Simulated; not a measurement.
# Ga3, HSE06 with spin-orbit coupling: a self-consistent calculation at fixed positions

Program: an electronic-structure code (development build), plane waves with its own PAW datasets. The cell is a crystal's, with a point defect. It was generated, and needn't be a real material.

## Input

Lengths are in Å, energies in eV and positions fractional. Keys for the starting density, mixing and convergence are left out.

```yaml
crystal:
  lattice:
    - [4.13878, -0.010552, -0.000599]
    - [-0.010552, 4.155034, -0.001411]
    - [-0.000599, -0.001411, 4.156066]
  atoms:
    - { symbol: Ga, position: [0.038378, 0.528427, 0.466054] }
    - { symbol: Ga, position: [0.518622, 0.046049, 0.466682] }
    - { symbol: Ga, position: [0.519221, 0.460208, 0.98511] }
kpoints:
  mp_grid: { grid: [3, 3, 3], shift: [0, 0, 0] }
magnetization:
  noncollinear: true
  spin_orbit: true
scf:
  occupations: { method: fermi_dirac, width: 0.0566 }
hamiltonian:
  pseudopotentials: { kind: paw_fr }
  xc: hse06
basis:
  ecutwfc: 420
```

## Result

The hybrid ran on the mesh above. Its free energy and density were then corrected to a 4×4×4 mesh, by adding the change that a PBE run showed between the two meshes.

- Free energy: -11347.7889 eV per cell, -3782.5963 eV per atom (its zero depends on the PAW datasets)
- Valence electrons: 39
- k-points at the start of the run: 14
- Spin: spinor wavefunctions, with every site's spin moment under 0.01 μB

Electrons near each atom are the smooth valence density's integral over a sphere (radii in Å: Ga 1.40). The spheres may overlap, only waves up to 11 Å⁻¹ are summed, and the values aren't ionic charges.

| Atom | Electrons |
|---|---|
| Ga 1 | 11.70 |
| Ga 2 | 11.79 |
| Ga 3 | 11.77 |

Long-wave Fourier components of the smooth valence density, as its integral over the cell times exp(-iG·r), in electrons:

| h k l | d, Å | Re | Im |
|---|---|---|---|
| 0 0 1 | 4.156 | -9.99 | -3.40 |
| 0 1 0 | 4.155 | -10.4 | -3.73 |
| 1 0 0 | 4.139 | -10.7 | -0.02 |
| 1 -1 0 | 2.940 | -9.36 | -4.25 |
| 0 1 -1 | 2.939 | -8.34 | -0.54 |
| 0 1 1 | 2.937 | -8.33 | -1.96 |
| 1 0 -1 | 2.933 | -8.25 | 2.95 |
| 1 0 1 | 2.932 | -8.92 | 1.33 |
| 1 1 0 | 2.925 | -7.44 | 8.35 |
| 1 -1 1 | 2.400 | 22.7 | 1.97 |
| 1 -1 -1 | 2.400 | 22.5 | -5.99 |
| 1 1 -1 | 2.393 | 20.7 | -8.92 |
| 1 1 1 | 2.391 | 23.1 | -1.40 |
| 0 0 2 | 2.078 | 20.0 | 7.19 |

This state isn't known to be the ground state.
